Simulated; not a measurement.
# N6La3V2, PBE: a self-consistent calculation at fixed positions

Program: an electronic-structure code (development build), plane waves with its own PAW datasets. The cell is strained, with displaced atoms. It was generated, and needn't be a real material.

## Input

Lengths are in Å, energies in eV and positions fractional. Keys for the starting density, mixing and convergence are left out.

```yaml
crystal:
  lattice:
    - [0.000858, 3.845401, -0.072554]
    - [3.995133, 0.000858, -0.113052]
    - [2.290612, 2.110924, -10.202122]
  atoms:
    - { symbol: "N", position: [0.909491, 0.413413, 0.16768] }
    - { symbol: "N", position: [0.419902, 0.925182, 0.173921] }
    - { symbol: "N", position: [0.07184, 0.581427, 0.824395] }
    - { symbol: "N", position: [0.587757, 0.083235, 0.824326] }
    - { symbol: La, position: [0.994887, 0.006816, 0.99824] }
    - { symbol: V, position: [0.430549, 0.370389, 0.20559] }
    - { symbol: V, position: [0.60995, 0.594512, 0.793245] }
    - { symbol: "N", position: [0.300022, 0.32613, 0.401274] }
    - { symbol: "N", position: [0.691156, 0.689162, 0.620441] }
    - { symbol: La, position: [0.817398, 0.799945, 0.362568] }
    - { symbol: La, position: [0.161734, 0.177413, 0.641045] }
kpoints:
  mp_grid: { grid: [5, 5, 2], shift: [0.0, 0.0, 0.0] }
magnetization:
  spin_polarized: false
scf:
  occupations: { method: fermi_dirac }
  lower_state_search: "off"
hamiltonian:
  pseudopotentials: { kind: paw }
  xc: pbe
basis:
  ecutwfc: 420
```

## Result

- Free energy: -26892.7905 eV per cell, -2444.7991 eV per atom (its zero depends on the PAW datasets)
- Energy extrapolated to zero smearing: -26892.7397 eV per cell
- Valence electrons: 89
- k-points at the start of the run: 26
- Spin: not polarised

Electrons near each atom are the smooth valence density's integral over a sphere (radii in Å: N 1.02, La 1.40, V 1.40). The spheres may overlap, only waves up to 11 Å⁻¹ are summed, and the values aren't ionic charges.

| Atom | Electrons |
|---|---|
| N 1 | 4.92 |
| N 2 | 4.88 |
| N 3 | 4.92 |
| N 4 | 4.88 |
| La 5 | 8.30 |
| V 6 | 13.23 |
| V 7 | 13.57 |
| N 8 | 4.77 |
| N 9 | 4.91 |
| La 10 | 8.24 |
| La 11 | 8.31 |

Long-wave Fourier components of the smooth valence density, as its integral over the cell times exp(-iG·r), in electrons:

| h k l | d, Å | Re | Im |
|---|---|---|---|
| 0 0 1 | 10.092 | 5.48 | 0.94 |
| 0 0 2 | 5.046 | -22.2 | -0.42 |
| 0 1 1 | 3.958 | -6.82 | -1.85 |
| 0 1 0 | 3.873 | -7.68 | -1.75 |
| 1 0 1 | 3.802 | -6.89 | 3.14 |
| 1 0 0 | 3.750 | -7.68 | 3.04 |
| 0 1 2 | 3.522 | 6.44 | -1.06 |
| 1 0 2 | 3.392 | 10.2 | -1.88 |
| 0 0 3 | 3.364 | -11.3 | -1.75 |
| 0 1 -1 | 3.349 | 9.97 | -0.07 |
| 1 0 -1 | 3.285 | 7.16 | -0.67 |
| 0 1 3 | 2.923 | 19.1 | 4.53 |
| 1 0 3 | 2.837 | 19.1 | -1.09 |
| 1 -1 0 | 2.770 | 18.9 | -3.28 |

This state isn't known to be the ground state.
